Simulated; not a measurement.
# TiO3La, r2SCAN: a self-consistent calculation at fixed positions

Program: an electronic-structure code (development build), plane waves with its own PAW datasets. The cell is a known structure type with other elements put in, at an estimated volume. It was generated, and needn't be a real material.

## Input

Lengths are in Å, energies in eV and positions fractional. Keys for the starting density, mixing and convergence are left out.

```yaml
crystal:
  lattice:
    - [4.16846333, 0.0, 0.0]
    - [0.0, 4.16846333, 0.0]
    - [0.0, 0.0, 4.16846333]
  atoms:
    - { symbol: Ti, position: [0.0, 0.0, 0.0], spin: 1.0 }
    - { symbol: O, position: [0.5, 0.0, 0.0] }
    - { symbol: O, position: [0.0, 0.5, 0.0] }
    - { symbol: O, position: [0.0, 0.0, 0.5] }
    - { symbol: La, position: [0.5, 0.5, 0.5] }
kpoints:
  mp_grid: { grid: [4, 4, 4], shift: [0.5, 0.5, 0.5] }
magnetization:
  spin_polarized: true
scf:
  occupations: { method: fermi_dirac, width: 0.0121 }
hamiltonian:
  pseudopotentials: { kind: paw }
  xc: r2scan
basis:
  ecutwfc: 500
```

## Result

- Free energy: -10483.4436 eV per cell, -2096.6887 eV per atom (its zero depends on the PAW datasets)
- Energy extrapolated to zero smearing: -10483.4427 eV per cell
- Valence electrons: 41
- k-points at the start of the run: 32 (the crystal's symmetry wasn't imposed)
- Spin: collinear
- Total spin moment of the cell: about 0.5 μB

Electrons near each atom are the smooth valence density's integral over a sphere (radii in Å: Ti 1.40, O 0.95, La 1.40). The spheres may overlap, only waves up to 11 Å⁻¹ are summed, and the values aren't ionic charges. The spin moments are the program's own, from other spheres that don't overlap.

| Atom | Electrons | Spin moment, μB |
|---|---|---|
| Ti 1 | 11.23 | 0.35 |
| O 2 | 5.66 | -0.01 |
| O 3 | 5.66 | -0.01 |
| O 4 | 5.66 | -0.01 |
| La 5 | 7.97 | 0.03 |

Long-wave Fourier components of the smooth valence density, as its integral over the cell times exp(-iG·r), in electrons:

| h k l | d, Å | Re | Im |
|---|---|---|---|
| 0 0 1 | 4.168 | 8.08 | 0.00 |
| 0 1 0 | 4.168 | 8.08 | 0.00 |
| 1 0 0 | 4.168 | 8.08 | 0.00 |
| 0 1 1 | 2.947 | 6.45 | 0.00 |
| 0 1 -1 | 2.947 | 6.44 | 0.00 |
| 1 0 1 | 2.947 | 6.45 | 0.00 |
| 1 0 -1 | 2.947 | 6.44 | 0.00 |
| 1 1 0 | 2.947 | 6.44 | 0.00 |
| 1 -1 0 | 2.947 | 6.45 | 0.00 |
| 1 1 1 | 2.407 | -8.00 | 0.00 |
| 1 1 -1 | 2.407 | -8.00 | 0.00 |
| 1 -1 1 | 2.407 | -8.00 | 0.00 |
| 1 -1 -1 | 2.407 | -8.00 | 0.00 |
| 0 0 2 | 2.084 | 16.3 | 0.00 |

This state isn't known to be the ground state.
